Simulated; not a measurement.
# Ba4Fe2Mo2O12, r2SCAN: a self-consistent calculation at fixed positions

Program: an electronic-structure code (development build), plane waves with its own PAW datasets. The cell is a slab in vacuum. It was generated, and needn't be a real material.

## Input

Lengths are in Å, energies in eV and positions fractional. Keys for the starting density, mixing and convergence are left out.

```yaml
crystal:
  lattice:
    - [5.887637, 0.0, 0.0]
    - [2.909399, 5.100376, 0.0]
    - [0.0, 0.0, 25.3386216]
  atoms:
    - { symbol: Ba, position: [0.518713, 0.557799, 0.47569594] }
    - { symbol: Ba, position: [0.821465, 0.909079, 0.66454371] }
    - { symbol: Ba, position: [0.867011, 0.883566, 0.38304737] }
    - { symbol: Ba, position: [0.179135, 0.23399, 0.57145288] }
    - { symbol: Fe, position: [0.537611, 0.543426, 0.33545629] }
    - { symbol: Fe, position: [0.847578, 0.895964, 0.52402099] }
    - { symbol: Mo, position: [0.185789, 0.221089, 0.42858632] }
    - { symbol: Mo, position: [0.502025, 0.57527, 0.61629159] }
    - { symbol: O, position: [0.023856, 0.546793, 0.47397393] }
    - { symbol: O, position: [0.334173, 0.895628, 0.66411243] }
    - { symbol: O, position: [0.513911, 0.059168, 0.47556341] }
    - { symbol: O, position: [0.821761, 0.40442, 0.66345295] }
    - { symbol: O, position: [0.356334, 0.895892, 0.38314226] }
    - { symbol: O, position: [0.663866, 0.243089, 0.57202532] }
    - { symbol: O, position: [0.870919, 0.385728, 0.38267333] }
    - { symbol: O, position: [0.184041, 0.722861, 0.57128664] }
    - { symbol: O, position: [0.35931, 0.370894, 0.38270313] }
    - { symbol: O, position: [0.668466, 0.728772, 0.57149758] }
    - { symbol: O, position: [0.026767, 0.057158, 0.47390728] }
    - { symbol: O, position: [0.333947, 0.418727, 0.66297305] }
kpoints:
  mp_grid: { grid: [4, 4, 1], shift: [0.0, 0.5, 0.0] }
magnetization:
  spin_polarized: false
scf:
  occupations: { method: gaussian, width: 0.0132 }
  lower_state_search: "off"
hamiltonian:
  pseudopotentials: { kind: paw }
  xc: r2scan
efield:
  axis: 3
  dipole_correction: true
basis:
  ecutwfc: 500
```

## Result

- Free energy: -49595.2199 eV per cell, -2479.7610 eV per atom (its zero depends on the PAW datasets)
- Energy extrapolated to zero smearing: -49595.2184 eV per cell
- Valence electrons: 172
- k-points at the start of the run: 8
- Spin: not polarised

Electrons near each atom are the smooth valence density's integral over a sphere (radii in Å: Ba 1.40, Fe 1.40, Mo 1.40, O 0.95). The spheres may overlap, only waves up to 11 Å⁻¹ are summed, and the values aren't ionic charges.

| Atom | Electrons |
|---|---|
| Ba 1 | 7.35 |
| Ba 2 | 7.30 |
| Ba 3 | 7.32 |
| Ba 4 | 7.35 |
| Fe 5 | 15.14 |
| Fe 6 | 15.42 |
| Mo 7 | 12.93 |
| Mo 8 | 12.95 |
| O 9 | 5.65 |
| O 10 | 5.54 |
| O 11 | 5.64 |
| O 12 | 5.54 |
| O 13 | 5.63 |
| O 14 | 5.66 |
| O 15 | 5.66 |
| O 16 | 5.68 |
| O 17 | 5.63 |
| O 18 | 5.68 |
| O 19 | 5.65 |
| O 20 | 5.54 |

Long-wave Fourier components of the smooth valence density, as its integral over the cell times exp(-iG·r), in electrons:

| h k l | d, Å | Re | Im |
|---|---|---|---|
| 0 0 1 | 25.339 | -134 | 4.94 |
| 0 0 2 | 12.669 | 49.9 | -3.62 |
| 0 0 3 | 8.446 | 18.7 | -2.17 |
| 0 0 4 | 6.335 | -33.9 | 4.51 |
| 1 0 0 | 5.114 | -13.0 | 4.06 |
| 0 1 0 | 5.100 | -10.4 | 6.18 |
| 1 1 0 | 5.084 | 11.8 | -3.89 |
| 0 0 5 | 5.068 | 8.35 | 0.74 |
| 1 0 1 | 5.013 | 0.41 | -0.48 |
| 1 0 -1 | 5.013 | 7.83 | -5.42 |
| 0 1 1 | 5.000 | -4.29 | 1.41 |
| 0 1 -1 | 5.000 | 8.35 | -9.01 |
| 1 1 1 | 4.985 | -11.4 | 0.03 |
| 1 1 -1 | 4.985 | 2.95 | -1.49 |

This state isn't known to be the ground state.
